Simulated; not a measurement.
# Os2Ga4, HSE06: a self-consistent calculation at fixed positions

Program: an electronic-structure code (development build), plane waves with its own PAW datasets. The cell is strained, with displaced atoms. It was generated, and needn't be a real material.

## Input

Lengths are in Å, energies in eV and positions fractional. Keys for the starting density, mixing and convergence are left out.

```yaml
crystal:
  lattice:
    - [-0.08407, 4.693075, -0.045459]
    - [0.062729, -2.388481, 4.373775]
    - [4.066248, 2.273446, -0.00323]
  atoms:
    - { symbol: Os, position: [0.03313, 0.031634, 0.039316], spin: 2.0 }
    - { symbol: Os, position: [0.273766, 0.53005, 0.469487], spin: 2.0 }
    - { symbol: Ga, position: [0.716013, 0.019656, 0.611323] }
    - { symbol: Ga, position: [0.376349, 0.998719, 0.310053] }
    - { symbol: Ga, position: [0.615609, 0.46766, 0.76334] }
    - { symbol: Ga, position: [0.951106, 0.498851, 0.154768] }
kpoints:
  mp_grid: { grid: [3, 3, 3], shift: [0, 0, 0] }
magnetization:
  spin_polarized: true
scf:
  occupations: { method: fermi_dirac, width: 0.0412 }
hamiltonian:
  pseudopotentials: { kind: paw }
  xc: hse06
basis:
  ecutwfc: 420
```

## Result

The hybrid ran on the mesh above. Its free energy and density were then corrected to a 5×4×5 mesh, by adding the change that a PBE run showed between the two meshes.

- Free energy: -37905.4710 eV per cell, -6317.5785 eV per atom (its zero depends on the PAW datasets)
- Valence electrons: 84
- k-points at the start of the run: 14
- Spin: collinear, with every site's spin moment under 0.01 μB

Electrons near each atom are the smooth valence density's integral over a sphere (radii in Å: Os 1.40, Ga 1.40). The spheres may overlap, only waves up to 11 Å⁻¹ are summed, and the values aren't ionic charges.

| Atom | Electrons |
|---|---|
| Os 1 | 15.12 |
| Os 2 | 15.10 |
| Ga 3 | 12.68 |
| Ga 4 | 12.64 |
| Ga 5 | 12.48 |
| Ga 6 | 12.63 |

Long-wave Fourier components of the smooth valence density, as its integral over the cell times exp(-iG·r), in electrons:

| h k l | d, Å | Re | Im |
|---|---|---|---|
| 0 1 0 | 4.350 | 0.13 | -3.58 |
| 0 0 1 | 4.106 | -5.23 | -6.38 |
| 1 -1 0 | 3.767 | -3.62 | 2.42 |
| 1 0 0 | 3.705 | 1.90 | -0.64 |
| 1 -1 1 | 3.660 | 6.34 | -1.94 |
| 1 0 1 | 3.627 | 1.28 | -6.68 |
| 0 1 1 | 3.000 | 3.90 | -7.40 |
| 0 1 -1 | 2.973 | -1.17 | 1.68 |
| 1 -2 0 | 2.399 | 3.35 | 5.76 |
| 1 -2 1 | 2.364 | -2.08 | -2.28 |
| 1 1 0 | 2.351 | 1.48 | -0.42 |
| 2 -1 1 | 2.345 | -0.76 | -3.66 |
| 1 1 1 | 2.337 | -5.01 | 1.27 |
| 1 -1 -1 | 2.326 | 11.1 | -24.7 |

This state isn't known to be the ground state.
